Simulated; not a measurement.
# Au2Ag2, RPBE: a self-consistent calculation at fixed positions

Program: an electronic-structure code (development build), plane waves with its own PAW datasets. The cell is a known structure type with other elements put in, at an estimated volume, with no exact symmetry. It was generated, and needn't be a real material.

## Input

Lengths are in Å, energies in eV and positions fractional. Keys for the starting density, mixing and convergence are left out.

```yaml
crystal:
  lattice:
    - [2.96970773, 0.00109819, -0.00410785]
    - [0.00142552, 3.76649145, 0.02316905]
    - [-0.00905223, 0.0393297, 6.39562133]
  atoms:
    - { symbol: Au, position: [0.489939, 0.510891, 0.774657] }
    - { symbol: Ag, position: [0.507392, 0.001248, 0.539173] }
    - { symbol: Ag, position: [0.991809, 0.504604, 0.468012] }
    - { symbol: Au, position: [0.994928, 0.001025, 0.219575] }
kpoints:
  mp_grid: { grid: [6, 5, 3], shift: [0.5, 0.5, 0.5] }
magnetization:
  spin_polarized: false
scf:
  occupations: { method: fermi_dirac, width: 0.0373 }
  lower_state_search: "off"
hamiltonian:
  pseudopotentials: { kind: paw }
  xc: rpbe
basis:
  ecutwfc: 420
```

## Result

- Free energy: -41517.7805 eV per cell, -10379.4451 eV per atom (its zero depends on the PAW datasets)
- Energy extrapolated to zero smearing: -41517.7765 eV per cell
- Valence electrons: 76
- k-points at the start of the run: 45
- Spin: not polarised

Electrons near each atom are the smooth valence density's integral over a sphere (radii in Å: Au 1.40, Ag 1.40). The spheres may overlap, only waves up to 11 Å⁻¹ are summed, and the values aren't ionic charges.

| Atom | Electrons |
|---|---|
| Au 1 | 18.18 |
| Ag 2 | 19.06 |
| Ag 3 | 19.06 |
| Au 4 | 18.06 |

Long-wave Fourier components of the smooth valence density, as its integral over the cell times exp(-iG·r), in electrons:

| h k l | d, Å | Re | Im |
|---|---|---|---|
| 0 0 1 | 6.395 | -27.7 | 0.86 |
| 0 1 0 | 3.766 | 0.04 | 1.17 |
| 0 1 1 | 3.263 | -0.24 | -19.0 |
| 0 1 -1 | 3.228 | 1.40 | 18.5 |
| 0 0 2 | 3.198 | 0.44 | -1.92 |
| 1 0 0 | 2.970 | 0.01 | 0.87 |
| 1 0 -1 | 2.696 | -0.71 | 24.8 |
| 1 0 1 | 2.691 | 1.24 | -27.0 |
| 0 1 2 | 2.453 | -0.57 | -15.8 |
| 0 1 -2 | 2.423 | 0.17 | 14.9 |
| 1 1 0 | 2.333 | -2.30 | 0.50 |
| 1 -1 0 | 2.331 | -2.36 | 1.09 |
| 1 -1 -1 | 2.197 | 22.1 | 1.05 |
| 1 1 1 | 2.195 | 21.2 | -0.62 |

This state isn't known to be the ground state.
